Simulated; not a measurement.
# La2O2S2, r2SCAN: a self-consistent calculation at fixed positions

Program: an electronic-structure code (development build), plane waves with its own PAW datasets. The cell is a known structure type with other elements put in, at an estimated volume. It was generated, and needn't be a real material.

## Input

Lengths are in Å, energies in eV and positions fractional. Keys for the starting density, mixing and convergence are left out.

```yaml
crystal:
  lattice:
    - [4.056007, 0.0, 0.0]
    - [0.0, 4.056007, 0.0]
    - [0.0, 0.0, 6.777736]
  atoms:
    - { symbol: La, position: [0.0, 0.5, 0.178] }
    - { symbol: La, position: [0.5, 0.0, 0.822] }
    - { symbol: O, position: [0.0, 0.0, 0.0] }
    - { symbol: O, position: [0.5, 0.5, 0.0] }
    - { symbol: S, position: [0.0, 0.5, 0.635] }
    - { symbol: S, position: [0.5, 0.0, 0.365] }
kpoints:
  mp_grid: { grid: [5, 5, 3], shift: [0.5, 0.5, 0.5] }
magnetization:
  spin_polarized: false
scf:
  occupations: { method: fermi_dirac, width: 0.0719 }
  lower_state_search: "off"
hamiltonian:
  pseudopotentials: { kind: paw }
  xc: r2scan
basis:
  ecutwfc: 500
```

## Result

- Free energy: -15487.9859 eV per cell, -2581.3310 eV per atom (its zero depends on the PAW datasets)
- Energy extrapolated to zero smearing: -15487.9217 eV per cell
- Valence electrons: 46
- k-points at the start of the run: 12
- Spin: not polarised

Electrons near each atom are the smooth valence density's integral over a sphere (radii in Å: La 1.40, O 0.95, S 1.32). The spheres may overlap, only waves up to 11 Å⁻¹ are summed, and the values aren't ionic charges.

| Atom | Electrons |
|---|---|
| La 1 | 8.28 |
| La 2 | 8.28 |
| O 3 | 5.74 |
| O 4 | 5.74 |
| S 5 | 5.15 |
| S 6 | 5.15 |

Long-wave Fourier components of the smooth valence density, as the integral over the cell of the density times exp(-iG·r), in electrons:

| h k l | d, Å | Re | Im |
|---|---|---|---|
| 0 0 1 | 6.778 | 12.3 | 0.00 |
| 0 1 1 | 3.480 | 0.00 | 4.14 |
| 0 1 -1 | 3.480 | 0.00 | -4.14 |
| 1 0 1 | 3.480 | 0.00 | -4.14 |
| 1 0 -1 | 3.480 | 0.00 | 4.14 |
| 0 0 2 | 3.389 | 3.03 | 0.00 |
| 1 1 0 | 2.868 | -3.37 | 0.00 |
| 1 -1 0 | 2.868 | -3.37 | 0.00 |
| 1 1 1 | 2.641 | 8.20 | 0.00 |
| 1 1 -1 | 2.641 | 8.20 | 0.00 |
| 1 -1 1 | 2.641 | 8.20 | 0.00 |
| 1 -1 -1 | 2.641 | 8.20 | 0.00 |
| 0 1 2 | 2.601 | 0.00 | 8.67 |
| 0 1 -2 | 2.601 | 0.00 | -8.67 |

This state isn't known to be the ground state.
